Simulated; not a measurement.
# Be6Te6, PBE: a self-consistent calculation at fixed positions

Program: an electronic-structure code (development build), plane waves with its own PAW datasets. The cell is a slab in vacuum. It was generated, and needn't be a real material.

## Input

Lengths are in Å, energies in eV and positions fractional. Keys for the starting density, mixing and convergence are left out.

```yaml
crystal:
  lattice:
    - [3.952096, 0.0, 0.0]
    - [0.011987, -3.910414, 0.0]
    - [0.0, 0.0, 32.08794879]
  atoms:
    - { symbol: Be, position: [0.394588, 0.616497, 0.30697322] }
    - { symbol: Be, position: [0.93278, 0.116174, 0.39350613] }
    - { symbol: Be, position: [0.457943, 0.582835, 0.47995842] }
    - { symbol: Be, position: [0.019024, 0.079303, 0.56531011] }
    - { symbol: Be, position: [0.517017, 0.564969, 0.65157405] }
    - { symbol: Be, position: [0.057549, 0.060137, 0.7346942] }
    - { symbol: Te, position: [0.366434, 0.097651, 0.2653058] }
    - { symbol: Te, position: [0.912309, 0.637225, 0.35454274] }
    - { symbol: Te, position: [0.439773, 0.127042, 0.43619913] }
    - { symbol: Te, position: [0.008966, 0.584805, 0.52192354] }
    - { symbol: Te, position: [0.511157, 0.113436, 0.6078387] }
    - { symbol: Te, position: [0.026186, 0.590913, 0.69642118] }
kpoints:
  mp_grid: { grid: [5, 5, 1], shift: [0.5, 0.0, 0.0] }
magnetization:
  spin_polarized: false
scf:
  occupations: { method: fermi_dirac }
hamiltonian:
  pseudopotentials: { kind: paw }
  xc: pbe
basis:
  ecutwfc: 420
```

## Result

- Free energy: -42436.4736 eV per cell, -3536.3728 eV per atom (its zero depends on the PAW datasets)
- Energy extrapolated to zero smearing: -42436.4078 eV per cell
- Valence electrons: 108
- k-points at the start of the run: 13
- Spin: not polarised

Electrons near each atom are the smooth valence density's integral over a sphere (radii in Å: Be 1.31, Te 1.40). The spheres may overlap, only waves up to 11 Å⁻¹ are summed, and the values aren't ionic charges.

| Atom | Electrons |
|---|---|
| Be 1 | 1.97 |
| Be 2 | 2.18 |
| Be 3 | 2.13 |
| Be 4 | 2.04 |
| Be 5 | 2.00 |
| Be 6 | 1.68 |
| Te 7 | 14.09 |
| Te 8 | 14.31 |
| Te 9 | 14.33 |
| Te 10 | 14.34 |
| Te 11 | 14.33 |
| Te 12 | 14.32 |

Long-wave Fourier components of the smooth valence density, as its integral over the cell times exp(-iG·r), in electrons:

| h k l | d, Å | Re | Im |
|---|---|---|---|
| 0 0 1 | 32.088 | -66.6 | -6.48 |
| 0 0 2 | 16.044 | -2.62 | 0.10 |
| 0 0 3 | 10.696 | 20.9 | 5.18 |
| 0 0 4 | 8.022 | 3.06 | 2.32 |
| 0 0 5 | 6.418 | -11.0 | -6.45 |
| 0 0 6 | 5.348 | -5.03 | -4.31 |
| 0 0 7 | 4.584 | 9.16 | 9.94 |
| 0 0 8 | 4.011 | 5.04 | 4.28 |
| 1 0 0 | 3.952 | 2.74 | -9.29 |
| 1 0 1 | 3.922 | -5.59 | 11.7 |
| 1 0 -1 | 3.922 | 2.61 | -7.82 |
| 0 1 0 | 3.910 | -0.95 | -1.53 |
| 0 1 1 | 3.882 | -1.71 | -9.76 |
| 0 1 -1 | 3.882 | 6.95 | 11.7 |

This state isn't known to be the ground state.
